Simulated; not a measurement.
# CaF6Pd, RPBE with spin-orbit coupling: a self-consistent calculation at fixed positions

Program: an electronic-structure code (development build), plane waves with its own PAW datasets. The cell is strained, with displaced atoms. It was generated, and needn't be a real material.

## Input

Lengths are in Å, energies in eV and positions fractional. Keys for the starting density, mixing and convergence are left out.

```yaml
crystal:
  lattice:
    - [2.621994, 4.77806, -0.078933]
    - [-2.481209, 4.696778, 0.037896]
    - [-2.637613, 1.516293, 4.772551]
  atoms:
    - { symbol: Ca, position: [0.465814, 0.003762, 0.492038] }
    - { symbol: F, position: [0.213764, 0.878198, 0.765226] }
    - { symbol: F, position: [0.911419, 0.449794, 0.790547] }
    - { symbol: F, position: [0.623196, 0.114216, 0.811762] }
    - { symbol: F, position: [0.744961, 0.170574, 0.209725] }
    - { symbol: F, position: [0.103829, 0.549134, 0.187084] }
    - { symbol: F, position: [0.372481, 0.872667, 0.216409] }
    - { symbol: Pd, position: [0.998352, 0.99969, 0.013953], spin: 1, spin_axis: [-0.46603, 0.26791, 0.84324] }
kpoints:
  mp_grid: { grid: [4, 5, 4], shift: [0.5, 0.0, 0.5] }
magnetization:
  noncollinear: true
  spin_orbit: true
scf:
  occupations: { method: cold, width: 0.069 }
hamiltonian:
  pseudopotentials: { kind: paw_fr }
  xc: rpbe
basis:
  ecutwfc: 420
```

## Result

- Free energy: -13667.4363 eV per cell, -1708.4295 eV per atom (its zero depends on the PAW datasets)
- Energy extrapolated to zero smearing: -13667.4363 eV per cell
- Valence electrons: 70
- k-points at the start of the run: 80
- Spin: spinor wavefunctions, with every site's spin moment under 0.01 μB

Electrons near each atom are the smooth valence density's integral over a sphere (radii in Å: Ca 1.40, F 0.96, Pd 1.40). The spheres may overlap, only waves up to 11 Å⁻¹ are summed, and the values aren't ionic charges.

| Atom | Electrons |
|---|---|
| Ca 1 | 8.66 |
| F 2 | 6.72 |
| F 3 | 6.75 |
| F 4 | 6.68 |
| F 5 | 6.72 |
| F 6 | 6.80 |
| F 7 | 6.73 |
| Pd 8 | 18.30 |

Long-wave Fourier components of the smooth valence density, as its integral over the cell times exp(-iG·r), in electrons:

| h k l | d, Å | Re | Im |
|---|---|---|---|
| 0 0 1 | 4.717 | 17.1 | -1.46 |
| 1 1 0 | 4.502 | 9.83 | -1.14 |
| 0 1 1 | 4.274 | 9.01 | -1.26 |
| 1 0 0 | 4.274 | 9.61 | -1.82 |
| 1 1 1 | 3.921 | 22.9 | 1.65 |
| 1 0 -1 | 3.905 | 23.5 | 1.23 |
| 0 1 0 | 3.697 | 23.8 | -0.92 |
| 1 1 -1 | 2.845 | 12.1 | 4.84 |
| 0 1 2 | 2.815 | 14.7 | 0.20 |
| 1 0 1 | 2.733 | 13.5 | 3.32 |
| 2 1 0 | 2.721 | 3.14 | 1.38 |
| 1 2 1 | 2.648 | 0.13 | 0.24 |
| 1 -1 -1 | 2.549 | -1.41 | 0.77 |
| 1 0 -2 | 2.453 | 6.73 | 3.71 |

This state isn't known to be the ground state.
